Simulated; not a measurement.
# Ge6Yb10, r2SCAN: a self-consistent calculation at fixed positions

Program: an electronic-structure code (development build), plane waves with its own PAW datasets. The cell is strained, with displaced atoms. It was generated, and needn't be a real material.

## Input

Lengths are in Å, energies in eV and positions fractional. Keys for the starting density, mixing and convergence are left out.

```yaml
crystal:
  lattice:
    - [4.062028, 7.082298, 0.052041]
    - [-4.0109, 7.05278, 0.03858]
    - [0.010358, 0.040261, 6.233299]
  atoms:
    - { symbol: Ge, position: [0.605298, 0.363739, 0.268796] }
    - { symbol: Ge, position: [0.607803, 0.998513, 0.749883] }
    - { symbol: Ge, position: [0.966166, 0.609337, 0.273787] }
    - { symbol: Ge, position: [0.411188, 0.607293, 0.745415] }
    - { symbol: Ge, position: [0.339331, 0.025627, 0.2373] }
    - { symbol: Ge, position: [0.993618, 0.357734, 0.755884] }
    - { symbol: Yb, position: [0.349466, 0.31733, 0.004839] }
    - { symbol: Yb, position: [0.647428, 0.671846, 0.494604] }
    - { symbol: Yb, position: [0.673451, 0.685252, 0.997389] }
    - { symbol: Yb, position: [0.308825, 0.343367, 0.515752] }
    - { symbol: Yb, position: [0.245207, 0.733212, 0.264768] }
    - { symbol: Yb, position: [0.270427, 0.988453, 0.768039] }
    - { symbol: Yb, position: [0.969811, 0.273159, 0.26164] }
    - { symbol: Yb, position: [0.746012, 0.261551, 0.770202] }
    - { symbol: Yb, position: [0.714565, 0.019356, 0.234315] }
    - { symbol: Yb, position: [0.006922, 0.749633, 0.749352] }
kpoints:
  mp_grid: { grid: [3, 3, 3], shift: [0.5, 0.5, 0.0] }
magnetization:
  spin_polarized: false
scf:
  occupations: { method: fermi_dirac, width: 0.0146 }
  lower_state_search: standard
hamiltonian:
  pseudopotentials: { kind: paw }
  xc: r2scan
basis:
  ecutwfc: 500
```

## Result

- Free energy: -163884.3269 eV per cell, -10242.7704 eV per atom (its zero depends on the PAW datasets)
- Energy extrapolated to zero smearing: -163884.3151 eV per cell
- Valence electrons: 324
- k-points at the start of the run: 14
- Spin: not polarised

Electrons near each atom are the smooth valence density's integral over a sphere (radii in Å: Ge 1.40, Yb 1.40). The spheres may overlap, only waves up to 11 Å⁻¹ are summed, and the values aren't ionic charges.

| Atom | Electrons |
|---|---|
| Ge 1 | 13.35 |
| Ge 2 | 13.30 |
| Ge 3 | 13.27 |
| Ge 4 | 13.28 |
| Ge 5 | 13.23 |
| Ge 6 | 13.27 |
| Yb 7 | 22.22 |
| Yb 8 | 22.25 |
| Yb 9 | 22.21 |
| Yb 10 | 22.18 |
| Yb 11 | 22.07 |
| Yb 12 | 22.19 |
| Yb 13 | 22.23 |
| Yb 14 | 22.20 |
| Yb 15 | 22.21 |
| Yb 16 | 22.06 |

Long-wave Fourier components of the smooth valence density, as its integral over the cell times exp(-iG·r), in electrons:

| h k l | d, Å | Re | Im |
|---|---|---|---|
| 1 1 0 | 7.067 | -17.2 | -3.40 |
| 1 0 0 | 7.032 | -20.9 | 3.10 |
| 0 1 0 | 6.988 | -14.8 | -5.32 |
| 0 0 1 | 6.233 | 1.45 | 1.30 |
| 1 1 1 | 4.705 | 0.87 | 4.59 |
| 1 0 1 | 4.686 | -0.81 | 3.69 |
| 0 1 1 | 4.660 | 7.74 | -1.57 |
| 1 1 -1 | 4.645 | -7.71 | -0.05 |
| 0 1 -1 | 4.643 | 16.3 | -8.00 |
| 1 0 -1 | 4.643 | -8.19 | 8.39 |
| 2 1 0 | 4.082 | 9.08 | -5.50 |
| 1 2 0 | 4.056 | 1.49 | -0.98 |
| 1 -1 0 | 4.036 | -3.60 | -1.80 |
| 2 2 0 | 3.534 | -42.0 | 3.51 |

This state isn't known to be the ground state.
